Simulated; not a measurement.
# KIn3Co2S8, r2SCAN: a self-consistent calculation at fixed positions

Program: an electronic-structure code (development build), plane waves with its own PAW datasets. The cell is a known structure type with other elements put in, at an estimated volume. It was generated, and needn't be a real material.

## Input

Lengths are in Å, energies in eV and positions fractional. Keys for the starting density, mixing and convergence are left out.

```yaml
crystal:
  lattice:
    - [3.84082486, 6.65250358, 0.0]
    - [-3.84082486, 6.65250358, 0.0]
    - [0.0, 0.0, 6.18605318]
  atoms:
    - { symbol: K, position: [0.0, 0.0, 0.5] }
    - { symbol: In, position: [0.5, 0.5, 0.0] }
    - { symbol: In, position: [0.0, 0.5, 0.0] }
    - { symbol: In, position: [0.5, 0.0, 0.0] }
    - { symbol: Co, position: [0.66667, 0.66666, 0.5976] }
    - { symbol: Co, position: [0.33333, 0.33334, 0.4024] }
    - { symbol: S, position: [0.66667, 0.66666, 0.2346] }
    - { symbol: S, position: [0.33333, 0.33334, 0.7654] }
    - { symbol: S, position: [0.82064, 0.35872, 0.7614] }
    - { symbol: S, position: [0.82064, 0.82064, 0.7614] }
    - { symbol: S, position: [0.35872, 0.82064, 0.7614] }
    - { symbol: S, position: [0.17936, 0.64128, 0.2386] }
    - { symbol: S, position: [0.64128, 0.17936, 0.2386] }
    - { symbol: S, position: [0.17936, 0.17936, 0.2386] }
kpoints:
  mp_grid: { grid: [3, 3, 3], shift: [0.0, 0.0, 0.0] }
magnetization:
  spin_polarized: false
scf:
  occupations: { method: fermi_dirac }
  lower_state_search: "off"
hamiltonian:
  pseudopotentials: { kind: paw }
  xc: r2scan
basis:
  ecutwfc: 500
```

## Result

- Free energy: -35894.1230 eV per cell, -2563.8659 eV per atom (its zero depends on the PAW datasets)
- Energy extrapolated to zero smearing: -35893.9377 eV per cell
- Valence electrons: 130
- k-points at the start of the run: 7
- Spin: not polarised

Electrons near each atom are the smooth valence density's integral over a sphere (radii in Å: K 1.40, In 1.40, Co 1.39, S 1.32). The spheres may overlap, only waves up to 11 Å⁻¹ are summed, and the values aren't ionic charges.

| Atom | Electrons |
|---|---|
| K 1 | 7.94 |
| In 2 | 11.41 |
| In 3 | 11.41 |
| In 4 | 11.41 |
| Co 5 | 16.65 |
| Co 6 | 16.65 |
| S 7 | 5.39 |
| S 8 | 5.39 |
| S 9 | 5.33 |
| S 10 | 5.33 |
| S 11 | 5.33 |
| S 12 | 5.33 |
| S 13 | 5.33 |
| S 14 | 5.33 |

Long-wave Fourier components of the smooth valence density, as its integral over the cell times exp(-iG·r), in electrons:

| h k l | d, Å | Re | Im |
|---|---|---|---|
| 0 1 0 | 6.652 | -22.1 | 0.00 |
| 1 1 0 | 6.652 | -22.1 | 0.00 |
| 1 0 0 | 6.652 | -22.1 | 0.00 |
| 0 0 1 | 6.186 | 3.18 | 0.00 |
| 0 1 1 | 4.530 | -20.8 | 0.00 |
| 0 1 -1 | 4.530 | 11.1 | 0.00 |
| 1 1 1 | 4.530 | 11.1 | 0.00 |
| 1 1 -1 | 4.530 | -20.8 | 0.00 |
| 1 0 1 | 4.530 | -20.8 | 0.00 |
| 1 0 -1 | 4.530 | 11.1 | 0.00 |
| 1 2 0 | 3.841 | 25.2 | 0.00 |
| 1 -1 0 | 3.841 | 25.2 | 0.00 |
| 2 1 0 | 3.841 | 25.2 | 0.00 |
| 0 2 0 | 3.326 | 4.62 | 0.00 |

This state isn't known to be the ground state.
